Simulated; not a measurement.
# EuAu, PBE: a self-consistent calculation at fixed positions

Program: an electronic-structure code (development build), plane waves with its own PAW datasets. The cell is a known structure type with other elements put in, at an estimated volume. It was generated, and needn't be a real material.

## Input

Lengths are in Å, energies in eV and positions fractional. Keys for the starting density, mixing and convergence are left out.

```yaml
crystal:
  lattice:
    - [0.0, 2.67034771, 2.67034771]
    - [2.67034771, 0.0, 2.67034771]
    - [2.67034771, 2.67034771, 0.0]
  atoms:
    - { symbol: Eu, position: [0.0, 0.0, 0.0], spin: 7, spin_axis: [1.0, 0.0, 0.0] }
    - { symbol: Au, position: [0.5, 0.5, 0.5] }
kpoints:
  mp_grid: { grid: [6, 6, 6], shift: [0.0, 0.0, 0.0] }
magnetization:
  noncollinear: true
  spin_orbit: false
  spin_spiral: { q: [0.2, 0.0, 0.0] }
scf:
  occupations: { method: gaussian, width: 0.0884 }
hamiltonian:
  pseudopotentials: { kind: paw }
  xc: pbe
basis:
  ecutwfc: 420
```

## Result

- Free energy: -21914.8897 eV per cell, -10957.4448 eV per atom (its zero depends on the PAW datasets)
- Energy extrapolated to zero smearing: -21914.8865 eV per cell
- Valence electrons: 36
- k-points at the start of the run: 32
- Spin: spinor wavefunctions

Electrons near each atom are the smooth valence density's integral over a sphere (radii in Å: Eu 1.40, Au 1.40). The spheres may overlap, only waves up to 11 Å⁻¹ are summed, and the values aren't ionic charges. The spin moments are the program's own, under a smooth weight round each atom that overlaps its neighbours', so an atom can show some of a neighbour's spin and they needn't add up to the total. Each is in the spiral's frame at its atom.

| Atom | Electrons | Spin moment (x, y, z), μB |
|---|---|---|
| Eu 1 | 15.34 | 6.28, 0.00, 0.00 |
| Au 2 | 18.32 | 0.07, 0.00, 0.00 |

Long-wave Fourier components of the smooth valence density, as the integral over the cell of the density times exp(-iG·r), in electrons:

| h k l | d, Å | Re | Im |
|---|---|---|---|
| 0 1 0 | 3.083 | -2.02 | 0.00 |
| 1 0 0 | 3.083 | -2.02 | 0.00 |
| 1 1 1 | 3.083 | -2.02 | 0.00 |
| 0 0 1 | 3.083 | -2.02 | 0.00 |
| 0 1 1 | 2.670 | 19.1 | 0.00 |
| 1 0 1 | 2.670 | 19.1 | 0.00 |
| 1 1 0 | 2.670 | 19.1 | 0.00 |
| 0 1 -1 | 1.888 | 11.7 | 0.00 |
| 1 0 -1 | 1.888 | 11.7 | 0.00 |
| 1 1 2 | 1.888 | 11.7 | 0.00 |
| 1 2 1 | 1.888 | 11.7 | 0.00 |
| 1 -1 0 | 1.888 | 11.7 | 0.00 |
| 2 1 1 | 1.888 | 11.7 | 0.00 |
| 0 2 1 | 1.610 | -0.61 | 0.00 |

This state isn't known to be the ground state.
